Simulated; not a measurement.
# C2Cl2O4Pb2, r2SCAN: a self-consistent calculation at fixed positions

Program: an electronic-structure code (development build), plane waves with its own PAW datasets. The cell is strained, with displaced atoms. It was generated, and needn't be a real material.

## Input

Lengths are in Å, energies in eV and positions fractional. Keys for the starting density, mixing and convergence are left out.

```yaml
crystal:
  lattice:
    - [2.94579, 2.944772, -0.043056]
    - [3.008208, -3.007931, 0.072992]
    - [0.813701, 0.1763, -9.49105]
  atoms:
    - { symbol: C, position: [0.594796, 0.372388, 0.505199] }
    - { symbol: C, position: [0.370455, 0.64114, 0.484151] }
    - { symbol: Cl, position: [0.281158, 0.304405, 0.870127] }
    - { symbol: Cl, position: [0.7486, 0.716258, 0.113506] }
    - { symbol: O, position: [0.771975, 0.325722, 0.613281] }
    - { symbol: O, position: [0.692844, 0.207537, 0.392788] }
    - { symbol: O, position: [0.173586, 0.685416, 0.387491] }
    - { symbol: O, position: [0.345415, 0.762732, 0.613171] }
    - { symbol: Pb, position: [0.753236, 0.774581, 0.777145] }
    - { symbol: Pb, position: [0.240235, 0.240314, 0.235249] }
kpoints:
  mp_grid: { grid: [4, 4, 2], shift: [0.5, 0.5, 0.5] }
magnetization:
  spin_polarized: false
scf:
  occupations: { method: methfessel_paxton, width: 0.0243 }
  lower_state_search: "off"
hamiltonian:
  pseudopotentials: { kind: paw }
  xc: r2scan
basis:
  ecutwfc: 500
```

## Result

- Free energy: -28787.7391 eV per cell, -2878.7739 eV per atom (its zero depends on the PAW datasets)
- Energy extrapolated to zero smearing: -28787.7391 eV per cell
- Valence electrons: 74
- k-points at the start of the run: 16
- Spin: not polarised

Electrons near each atom are the smooth valence density's integral over a sphere (radii in Å: C 1.06, Cl 1.28, O 0.95, Pb 1.40). The spheres may overlap, only waves up to 11 Å⁻¹ are summed, and the values aren't ionic charges.

| Atom | Electrons |
|---|---|
| C 1 | 5.10 |
| C 2 | 5.17 |
| Cl 3 | 6.21 |
| Cl 4 | 6.20 |
| O 5 | 5.85 |
| O 6 | 5.86 |
| O 7 | 5.90 |
| O 8 | 5.85 |
| Pb 9 | 11.74 |
| Pb 10 | 11.74 |

Long-wave Fourier components of the smooth valence density, as its integral over the cell times exp(-iG·r), in electrons:

| h k l | d, Å | Re | Im |
|---|---|---|---|
| 0 0 1 | 9.490 | -12.3 | 0.33 |
| 0 0 2 | 4.745 | -10.0 | 1.85 |
| 0 1 0 | 4.253 | -6.98 | 0.53 |
| 1 0 0 | 4.151 | -5.99 | 0.82 |
| 1 0 1 | 3.926 | -7.86 | -2.13 |
| 0 1 1 | 3.925 | -8.16 | 0.53 |
| 0 1 -1 | 3.838 | 15.7 | 1.21 |
| 1 0 -1 | 3.691 | 16.5 | 3.17 |
| 1 0 2 | 3.263 | 0.21 | 2.74 |
| 0 1 2 | 3.216 | -1.37 | 1.79 |
| 0 0 3 | 3.163 | -5.80 | -0.76 |
| 0 1 -2 | 3.120 | -8.09 | 0.23 |
| 1 0 -2 | 3.002 | -7.87 | -0.40 |
| 1 -1 0 | 2.974 | 5.06 | 0.79 |

This state isn't known to be the ground state.
